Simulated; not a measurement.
# O6Ho2MoNi, a composed functional: a self-consistent calculation at fixed positions

Program: an electronic-structure code (development build), plane waves with its own PAW datasets. The cell is a slab in vacuum. It was generated, and needn't be a real material.

## Input

Lengths are in Å, energies in eV and positions fractional. Keys for the starting density, mixing and convergence are left out.

```yaml
crystal:
  lattice:
    - [5.360874, 0.0, 0.0]
    - [2.68706, 4.635145, 0.0]
    - [0.0, 0.0, 14.948661]
  atoms:
    - { symbol: O, position: [0.855327, 0.405171, 0.10994], spin: 0.0 }
    - { symbol: O, position: [0.409412, 0.872179, 0.112849], spin: 0.0 }
    - { symbol: O, position: [0.554011, 0.051491, 0.249448], spin: 0.0 }
    - { symbol: O, position: [0.040108, 0.553729, 0.24986], spin: 0.0 }
    - { symbol: O, position: [0.544926, 0.539197, 0.253926], spin: 0.0 }
    - { symbol: O, position: [0.8355, 0.870175, 0.103139], spin: 0.0 }
    - { symbol: Ho, position: [0.374645, 0.382288, 0.117532], spin: 4.0 }
    - { symbol: Ho, position: [0.068417, 0.05782, 0.252657], spin: 4.0 }
    - { symbol: Mo, position: [0.727469, 0.699154, 0.180357], spin: 2.0 }
    - { symbol: Ni, position: [0.053197, 0.020381, 0.043699], spin: 2.0 }
kpoints:
  mp_grid: { grid: [4, 4, 1], shift: [0.0, 0.5, 0.0] }
magnetization:
  spin_polarized: true
scf:
  occupations: { method: fermi_dirac }
hamiltonian:
  pseudopotentials: { kind: paw }
  xc:
    exchange: { pbe: { weight: 1.0, kappa: 1.082, mu: 0.2266 } }
    correlation: pbe
basis:
  ecutwfc: 420
```

## Result

- Free energy: -36893.6761 eV per cell, -3689.3676 eV per atom (its zero depends on the PAW datasets)
- Energy extrapolated to zero smearing: -36893.5489 eV per cell
- Valence electrons: 110
- k-points at the start of the run: 8
- Spin: collinear
- Total spin moment of the cell: about 8.0 μB

Electrons near each atom are the smooth valence density's integral over a sphere (radii in Å: O 0.95, Ho 1.40, Mo 1.40, Ni 1.38). The spheres may overlap, only waves up to 11 Å⁻¹ are summed, and the values aren't ionic charges. The spin moments are the program's own, from other spheres that don't overlap.

| Atom | Electrons | Spin moment, μB |
|---|---|---|
| O 1 | 5.88 | 0.03 |
| O 2 | 5.85 | 0.05 |
| O 3 | 5.69 | 0.02 |
| O 4 | 5.77 | 0.01 |
| O 5 | 5.67 | 0.01 |
| O 6 | 5.87 | 0.04 |
| Ho 7 | 18.78 | 3.50 |
| Ho 8 | 18.70 | 3.48 |
| Mo 9 | 15.33 | -0.01 |
| Ni 10 | 17.67 | 0.81 |

Long-wave Fourier components of the smooth valence density, as its integral over the cell times exp(-iG·r), in electrons:

| h k l | d, Å | Re | Im |
|---|---|---|---|
| 0 0 1 | 14.949 | 51.3 | -80.5 |
| 0 0 2 | 7.474 | -24.7 | -53.5 |
| 0 0 3 | 4.983 | -16.2 | -3.48 |
| 1 1 0 | 4.644 | 10.2 | -8.60 |
| 1 0 0 | 4.638 | 13.0 | -5.79 |
| 0 1 0 | 4.635 | 13.2 | -3.16 |
| 1 1 1 | 4.435 | 0.98 | -1.96 |
| 1 1 -1 | 4.435 | 14.2 | 1.47 |
| 1 0 1 | 4.430 | 4.68 | -9.93 |
| 1 0 -1 | 4.430 | 7.80 | 0.85 |
| 0 1 1 | 4.427 | 5.92 | -7.24 |
| 0 1 -1 | 4.427 | 7.74 | 2.81 |
| 1 1 2 | 3.944 | 13.3 | 7.63 |
| 1 1 -2 | 3.944 | 5.19 | 3.72 |

This state isn't known to be the ground state. An open f shell has many self-consistent states, and a run often ends in a higher one.
